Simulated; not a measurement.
# Ca3NP, B3LYP: a self-consistent calculation at fixed positions

Program: an electronic-structure code (development build), plane waves with its own PAW datasets. The cell is strained, with displaced atoms. It was generated, and needn't be a real material.

## Input

Lengths are in Å, energies in eV and positions fractional. Keys for the starting density, mixing and convergence are left out.

```yaml
crystal:
  lattice:
    - [4.983809, 0.00109, -0.157221]
    - [0.00109, 4.743862, -0.037268]
    - [-0.157221, -0.037268, 4.802622]
  atoms:
    - { symbol: Ca, position: [0.978795, 0.51132, 0.507214] }
    - { symbol: Ca, position: [0.506568, 0.99221, 0.490189] }
    - { symbol: Ca, position: [0.476741, 0.502335, 0.020841] }
    - { symbol: "N", position: [0.497595, 0.511627, 0.528878] }
    - { symbol: P, position: [0.007132, 0.010093, 0.966023] }
kpoints:
  mp_grid: { grid: [2, 2, 2], shift: [0, 0, 0] }
magnetization:
  spin_polarized: false
scf:
  occupations: { method: gaussian, width: 0.0574 }
hamiltonian:
  pseudopotentials: { kind: paw }
  xc: b3lyp
basis:
  ecutwfc: 420
```

## Result

The hybrid ran on the mesh above. Its free energy and density were then corrected to a 4×4×4 mesh, by adding the change that a BLYP run showed between the two meshes.

- Free energy: -6619.7153 eV per cell, -1323.9431 eV per atom (its zero depends on the PAW datasets)
- Valence electrons: 40
- k-points at the start of the run: 8
- Spin: not polarised

Electrons near each atom are the smooth valence density's integral over a sphere (radii in Å: Ca 1.40, N 1.02, P 1.39). The spheres may overlap, only waves up to 11 Å⁻¹ are summed, and the values aren't ionic charges.

| Atom | Electrons |
|---|---|
| Ca 1 | 8.46 |
| Ca 2 | 8.54 |
| Ca 3 | 8.50 |
| N 4 | 4.83 |
| P 5 | 4.31 |

Long-wave Fourier components of the smooth valence density, as its integral over the cell times exp(-iG·r), in electrons:

| h k l | d, Å | Re | Im |
|---|---|---|---|
| 1 0 0 | 4.976 | -8.67 | -0.03 |
| 0 0 1 | 4.795 | -8.68 | 0.53 |
| 0 1 0 | 4.743 | -8.60 | 1.13 |
| 1 0 -1 | 3.569 | 0.61 | -3.40 |
| 1 -1 0 | 3.434 | 0.36 | 0.70 |
| 1 1 0 | 3.433 | 0.23 | -0.11 |
| 0 1 -1 | 3.399 | 0.18 | -1.01 |
| 1 0 1 | 3.347 | 0.13 | -0.78 |
| 0 1 1 | 3.346 | 0.09 | -1.16 |
| 1 1 -1 | 2.868 | 14.1 | 0.77 |
| 1 -1 -1 | 2.837 | 13.9 | 0.85 |
| 1 -1 1 | 2.749 | 13.7 | 1.46 |
| 1 1 1 | 2.721 | 13.7 | 1.36 |
| 2 0 0 | 2.488 | 17.7 | 2.20 |

This state isn't known to be the ground state.
